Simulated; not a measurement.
# TaS2Pb, PBE: a self-consistent calculation at fixed positions

Program: an electronic-structure code (development build), plane waves with its own PAW datasets. The cell is a known structure type with other elements put in, then strained and with its atoms displaced. It was generated, and needn't be a real material.

## Input

Lengths are in Å, energies in eV and positions fractional. Keys for the starting density, mixing and convergence are left out.

```yaml
crystal:
  lattice:
    - [3.251377, 0.008426, -0.000471]
    - [-1.618391, 2.80991, 0.013356]
    - [-0.001281, 0.04118, 8.812626]
  atoms:
    - { symbol: Ta, position: [0.375132, 0.692079, 0.504983] }
    - { symbol: S, position: [0.894916, 0.975238, 0.285478] }
    - { symbol: S, position: [0.047292, 0.02891, 0.728641] }
    - { symbol: Pb, position: [0.927565, 0.965174, 0.994709] }
kpoints:
  mp_grid: { grid: [6, 6, 2], shift: [0.0, 0.5, 0.0] }
magnetization:
  spin_polarized: false
scf:
  occupations: { method: fermi_dirac }
  lower_state_search: "off"
hamiltonian:
  pseudopotentials: { kind: paw }
  xc: pbe
basis:
  ecutwfc: 420
```

## Result

- Free energy: -23643.3330 eV per cell, -5910.8333 eV per atom (its zero depends on the PAW datasets)
- Energy extrapolated to zero smearing: -23643.3131 eV per cell
- Valence electrons: 39
- k-points at the start of the run: 36
- Spin: not polarised

Electrons near each atom are the smooth valence density's integral over a sphere (radii in Å: Ta 1.40, S 1.32, Pb 1.40). The spheres may overlap, only waves up to 11 Å⁻¹ are summed, and the values aren't ionic charges.

| Atom | Electrons |
|---|---|
| Ta 1 | 10.96 |
| S 2 | 5.40 |
| S 3 | 5.45 |
| Pb 4 | 12.21 |

Long-wave Fourier components of the smooth valence density, as the integral over the cell of the density times exp(-iG·r), in electrons:

| h k l | d, Å | Re | Im |
|---|---|---|---|
| 0 0 1 | 8.812 | -0.98 | 0.88 |
| 0 0 2 | 4.406 | 11.5 | 0.78 |
| 0 0 3 | 2.937 | 3.63 | 0.93 |
| 1 0 0 | 2.822 | 6.08 | -0.34 |
| 0 1 0 | 2.814 | 9.20 | 7.00 |
| 1 -1 0 | 2.809 | 8.59 | 7.88 |
| 1 0 1 | 2.691 | 11.2 | 7.05 |
| 0 1 1 | 2.688 | 8.21 | -3.63 |
| 1 0 -1 | 2.684 | 7.35 | 6.10 |
| 1 -1 -1 | 2.680 | 6.97 | -4.14 |
| 0 1 -1 | 2.673 | 7.18 | -3.94 |
| 1 -1 1 | 2.672 | 8.99 | -3.31 |
| 0 1 2 | 2.382 | 0.94 | 6.39 |
| 1 0 2 | 2.381 | -1.79 | -0.56 |

This state isn't known to be the ground state.
